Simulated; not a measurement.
# ZrAu2Cl6, r2SCAN50: a self-consistent calculation at fixed positions

Program: an electronic-structure code (development build), plane waves with its own PAW datasets. The cell is a known structure type with other elements put in, at an estimated volume. It was generated, and needn't be a real material.

## Input

Lengths are in Å, energies in eV and positions fractional. Keys for the starting density, mixing and convergence are left out.

```yaml
crystal:
  lattice:
    - [0.0, 4.785971, 4.785971]
    - [4.785971, 0.0, 4.785971]
    - [4.785971, 4.785971, 0.0]
  atoms:
    - { symbol: Zr, position: [0.0, 0.0, 0.0] }
    - { symbol: Au, position: [0.25, 0.25, 0.25] }
    - { symbol: Au, position: [0.75, 0.75, 0.75] }
    - { symbol: Cl, position: [0.76, 0.24, 0.24] }
    - { symbol: Cl, position: [0.24, 0.76, 0.24] }
    - { symbol: Cl, position: [0.24, 0.76, 0.76] }
    - { symbol: Cl, position: [0.76, 0.24, 0.76] }
    - { symbol: Cl, position: [0.24, 0.24, 0.76] }
    - { symbol: Cl, position: [0.76, 0.76, 0.24] }
kpoints:
  mp_grid: { grid: [2, 2, 2], shift: [0, 0, 0] }
magnetization:
  spin_polarized: false
scf:
  occupations: { method: fermi_dirac }
hamiltonian:
  pseudopotentials: { kind: paw }
  xc: r2scan50
basis:
  ecutwfc: 500
```

## Result

The hybrid ran on the mesh above. Its free energy and density were then corrected to a 3×3×3 mesh, by adding the change that an r2SCAN run showed between the two meshes.

- Free energy: -37015.9533 eV per cell, -4112.8837 eV per atom (its zero depends on the PAW datasets)
- Valence electrons: 92
- k-points at the start of the run: 3
- Spin: not polarised

Electrons near each atom are the smooth valence density's integral over a sphere (radii in Å: Zr 1.40, Au 1.40, Cl 1.28). The spheres may overlap, only waves up to 11 Å⁻¹ are summed, and the values aren't ionic charges.

| Atom | Electrons |
|---|---|
| Zr 1 | 10.53 |
| Au 2 | 17.39 |
| Au 3 | 17.39 |
| Cl 4 | 6.35 |
| Cl 5 | 6.35 |
| Cl 6 | 6.35 |
| Cl 7 | 6.35 |
| Cl 8 | 6.35 |
| Cl 9 | 6.35 |

Long-wave Fourier components of the smooth valence density, as its integral over the cell times exp(-iG·r), in electrons:

| h k l | d, Å | Re | Im |
|---|---|---|---|
| 0 0 1 | 5.526 | 11.4 | 0.00 |
| 0 1 0 | 5.526 | 11.4 | 0.00 |
| 1 0 0 | 5.526 | 11.4 | 0.00 |
| 1 1 1 | 5.526 | 11.4 | 0.00 |
| 0 1 1 | 4.786 | -11.3 | 0.00 |
| 1 0 1 | 4.786 | -11.3 | 0.00 |
| 1 1 0 | 4.786 | -11.3 | 0.00 |
| 0 1 -1 | 3.384 | 24.3 | 0.00 |
| 1 0 -1 | 3.384 | 24.3 | 0.00 |
| 1 1 2 | 3.384 | 24.3 | 0.00 |
| 1 2 1 | 3.384 | 24.3 | 0.00 |
| 1 -1 0 | 3.384 | 24.3 | 0.00 |
| 2 1 1 | 3.384 | 24.3 | 0.00 |
| 0 1 2 | 2.886 | 5.08 | 0.00 |

This state isn't known to be the ground state.
